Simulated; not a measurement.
# Mn8Dy4, PBEsol: a self-consistent calculation at fixed positions

Program: an electronic-structure code (development build), plane waves with its own PAW datasets. The cell is a known structure type with other elements put in, at an estimated volume. It was generated, and needn't be a real material.

## Input

Lengths are in Å, energies in eV and positions fractional. Keys for the starting density, mixing and convergence are left out.

```yaml
crystal:
  lattice:
    - [2.66180286, 4.61037774, 0.0]
    - [-2.66180286, 4.61037774, 0.0]
    - [0.0, 0.0, 8.69055251]
  atoms:
    - { symbol: Mn, position: [0.0, 0.0, 0.0] }
    - { symbol: Mn, position: [0.0, 0.0, 0.5] }
    - { symbol: Mn, position: [0.833, 0.833, 0.25] }
    - { symbol: Mn, position: [0.167, 0.666, 0.75] }
    - { symbol: Mn, position: [0.334, 0.833, 0.25] }
    - { symbol: Mn, position: [0.167, 0.167, 0.75] }
    - { symbol: Mn, position: [0.833, 0.334, 0.25] }
    - { symbol: Mn, position: [0.666, 0.167, 0.75] }
    - { symbol: Dy, position: [0.3333, 0.3334, 0.063] }
    - { symbol: Dy, position: [0.6666, 0.6667, 0.563] }
    - { symbol: Dy, position: [0.3333, 0.3334, 0.437] }
    - { symbol: Dy, position: [0.6667, 0.6667, 0.937] }
kpoints:
  mp_grid: { grid: [4, 4, 2], shift: [0.0, 0.0, 0.5] }
magnetization:
  spin_polarized: false
scf:
  occupations: { method: cold, width: 0.0332 }
  lower_state_search: "off"
hamiltonian:
  pseudopotentials: { kind: paw }
  xc: pbesol
basis:
  ecutwfc: 420
```

## Result

- Free energy: -72915.4807 eV per cell, -6076.2901 eV per atom (its zero depends on the PAW datasets)
- Energy extrapolated to zero smearing: -72915.4818 eV per cell
- Valence electrons: 200
- k-points at the start of the run: 10
- Spin: not polarised

Electrons near each atom are the smooth valence density's integral over a sphere (radii in Å: Mn 1.40, Dy 1.40). The spheres may overlap, only waves up to 11 Å⁻¹ are summed, and the values aren't ionic charges.

| Atom | Electrons |
|---|---|
| Mn 1 | 14.45 |
| Mn 2 | 14.45 |
| Mn 3 | 14.46 |
| Mn 4 | 14.45 |
| Mn 5 | 14.46 |
| Mn 6 | 14.46 |
| Mn 7 | 14.45 |
| Mn 8 | 14.46 |
| Dy 9 | 18.00 |
| Dy 10 | 18.00 |
| Dy 11 | 18.00 |
| Dy 12 | 18.00 |

Long-wave Fourier components of the smooth valence density, as its integral over the cell times exp(-iG·r), in electrons:

| h k l | d, Å | Re | Im |
|---|---|---|---|
| 0 1 0 | 4.610 | 5.81 | 0.01 |
| 1 1 0 | 4.610 | 5.82 | 0.01 |
| 1 0 0 | 4.610 | 5.82 | -0.01 |
| 0 0 2 | 4.345 | -5.83 | 0.00 |
| 0 1 1 | 4.073 | 0.87 | 0.01 |
| 0 1 -1 | 4.073 | -0.87 | -0.01 |
| 1 1 1 | 4.073 | -0.87 | 0.00 |
| 1 1 -1 | 4.073 | 0.86 | 0.01 |
| 1 0 1 | 4.073 | 0.87 | 0.00 |
| 1 0 -1 | 4.073 | -0.86 | 0.01 |
| 0 1 2 | 3.162 | -7.52 | 0.01 |
| 0 1 -2 | 3.162 | -7.52 | 0.01 |
| 1 1 2 | 3.162 | -7.51 | 0.00 |
| 1 1 -2 | 3.162 | -7.51 | 0.01 |

This state isn't known to be the ground state.
